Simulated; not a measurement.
# Ba4Bi4Zn2, r2SCAN: a self-consistent calculation at fixed positions

Program: an electronic-structure code (development build), plane waves with its own PAW datasets. The cell is a slab in vacuum. It was generated, and needn't be a real material.

## Input

Lengths are in Å, energies in eV and positions fractional. Keys for the starting density, mixing and convergence are left out.

```yaml
crystal:
  lattice:
    - [8.698752, 0.0, 0.0]
    - [2.924345, -7.878334, 0.0]
    - [0.0, 0.0, 20.02988552]
  atoms:
    - { symbol: Ba, position: [0.520063, 0.23396, 0.45152594] }
    - { symbol: Ba, position: [0.00202, 0.281621, 0.56540211] }
    - { symbol: Ba, position: [0.948357, 0.771617, 0.42436588] }
    - { symbol: Ba, position: [0.562332, 0.716678, 0.57563412] }
    - { symbol: Bi, position: [0.268863, 0.941194, 0.44315177] }
    - { symbol: Bi, position: [0.23978, 0.553805, 0.55117031] }
    - { symbol: Bi, position: [0.719223, 0.49817, 0.42534964] }
    - { symbol: Bi, position: [0.799643, 0.996421, 0.56509423] }
    - { symbol: Zn, position: [0.384427, 0.647528, 0.42841389] }
    - { symbol: Zn, position: [0.140052, 0.878982, 0.55740122] }
kpoints:
  mp_grid: { grid: [3, 3, 1], shift: [0.0, 0.5, 0.0] }
magnetization:
  spin_polarized: false
scf:
  occupations: { method: fermi_dirac, width: 0.0159 }
  lower_state_search: "off"
hamiltonian:
  pseudopotentials: { kind: paw }
  xc: r2scan
efield:
  axis: 3
  dipole_correction: true
basis:
  ecutwfc: 500
```

## Result

- Free energy: -80156.3685 eV per cell, -8015.6369 eV per atom (its zero depends on the PAW datasets)
- Energy extrapolated to zero smearing: -80156.3674 eV per cell
- Valence electrons: 124
- k-points at the start of the run: 5
- Spin: not polarised

Electrons near each atom are the smooth valence density's integral over a sphere (radii in Å: Ba 1.40, Bi 1.40, Zn 1.40). The spheres may overlap, only waves up to 11 Å⁻¹ are summed, and the values aren't ionic charges.

| Atom | Electrons |
|---|---|
| Ba 1 | 7.36 |
| Ba 2 | 7.34 |
| Ba 3 | 7.35 |
| Ba 4 | 7.33 |
| Bi 5 | 13.07 |
| Bi 6 | 13.01 |
| Bi 7 | 12.96 |
| Bi 8 | 12.97 |
| Zn 9 | 11.38 |
| Zn 10 | 11.31 |

Long-wave Fourier components of the smooth valence density, as its integral over the cell times exp(-iG·r), in electrons:

| h k l | d, Å | Re | Im |
|---|---|---|---|
| 0 0 1 | 20.030 | -112 | -1.33 |
| 0 0 2 | 10.015 | 79.7 | 1.86 |
| 1 0 0 | 8.155 | -0.18 | -10.2 |
| 0 1 0 | 7.878 | -0.14 | 26.2 |
| 1 0 1 | 7.553 | 0.55 | 19.1 |
| 1 0 -1 | 7.553 | -0.29 | 1.95 |
| 0 1 1 | 7.332 | 1.63 | -16.4 |
| 0 1 -1 | 7.332 | -2.38 | -30.3 |
| 1 1 0 | 7.016 | 31.2 | -3.61 |
| 0 0 3 | 6.677 | -37.7 | -1.13 |
| 1 1 1 | 6.622 | -36.9 | 1.36 |
| 1 1 -1 | 6.622 | -20.1 | 3.72 |
| 1 0 2 | 6.324 | -0.70 | -26.7 |
| 1 0 -2 | 6.324 | 0.75 | 4.64 |

This state isn't known to be the ground state.
